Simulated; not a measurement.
# Sr2NiN2, r2SCAN0: a self-consistent calculation at fixed positions

Program: an electronic-structure code (development build), plane waves with its own PAW datasets. The cell is a known structure type with other elements put in, at an estimated volume. It was generated, and needn't be a real material.

## Input

Lengths are in Å, energies in eV and positions fractional. Keys for the starting density, mixing and convergence are left out.

```yaml
crystal:
  lattice:
    - [0.0, 3.863503, 0.0]
    - [3.863503, 0.0, 0.0]
    - [1.931751, 1.931751, -6.47874]
  atoms:
    - { symbol: Sr, position: [0.3409, 0.3409, 0.3182], spin: 0.0 }
    - { symbol: Sr, position: [0.6591, 0.6591, 0.6818], spin: 0.0 }
    - { symbol: Ni, position: [0.0, 0.0, 0.0], spin: 2.0 }
    - { symbol: "N", position: [0.1449, 0.1449, 0.7102], spin: 0.0 }
    - { symbol: "N", position: [0.8551, 0.8551, 0.2898], spin: 0.0 }
kpoints:
  mp_grid: { grid: [5, 5, 3], shift: [0, 0, 0] }
magnetization:
  spin_polarized: true
scf:
  occupations: { method: fermi_dirac }
hamiltonian:
  pseudopotentials: { kind: paw }
  xc: r2scan0
basis:
  ecutwfc: 500
```

## Result

- Free energy: -13724.5349 eV per cell, -2744.9070 eV per atom (its zero depends on the PAW datasets)
- Energy extrapolated to zero smearing: -13724.5349 eV per cell
- Valence electrons: 48
- k-points at the start of the run: 24
- Spin: collinear
- Total spin moment of the cell: about 2.0 μB

Electrons near each atom are the smooth valence density's integral over a sphere (radii in Å: Sr 1.40, Ni 1.38, N 1.02). The spheres may overlap, only waves up to 11 Å⁻¹ are summed, and the values aren't ionic charges. The spin moments are the program's own, from other spheres that don't overlap.

| Atom | Electrons | Spin moment, μB |
|---|---|---|
| Sr 1 | 8.06 | 0.01 |
| Sr 2 | 8.06 | 0.01 |
| Ni 3 | 17.80 | 1.45 |
| N 4 | 4.77 | 0.24 |
| N 5 | 4.77 | 0.24 |

Long-wave Fourier components of the smooth valence density, as its integral over the cell times exp(-iG·r), in electrons:

| h k l | d, Å | Re | Im |
|---|---|---|---|
| 0 0 1 | 6.479 | 7.58 | 0.00 |
| 0 1 0 | 3.702 | 13.5 | 0.00 |
| 0 1 1 | 3.702 | 13.5 | 0.00 |
| 1 0 0 | 3.702 | 13.5 | 0.00 |
| 1 0 1 | 3.702 | 13.5 | 0.00 |
| 0 0 2 | 3.239 | 0.49 | 0.00 |
| 0 1 2 | 2.880 | 15.8 | 0.00 |
| 0 1 -1 | 2.880 | 15.8 | 0.00 |
| 1 0 2 | 2.880 | 15.8 | 0.00 |
| 1 0 -1 | 2.880 | 15.8 | 0.00 |
| 1 1 1 | 2.732 | 27.5 | 0.00 |
| 1 -1 0 | 2.732 | 27.5 | 0.00 |
| 1 -1 1 | 2.517 | 7.63 | 0.00 |
| 1 -1 -1 | 2.517 | 7.63 | 0.00 |

This state isn't known to be the ground state.
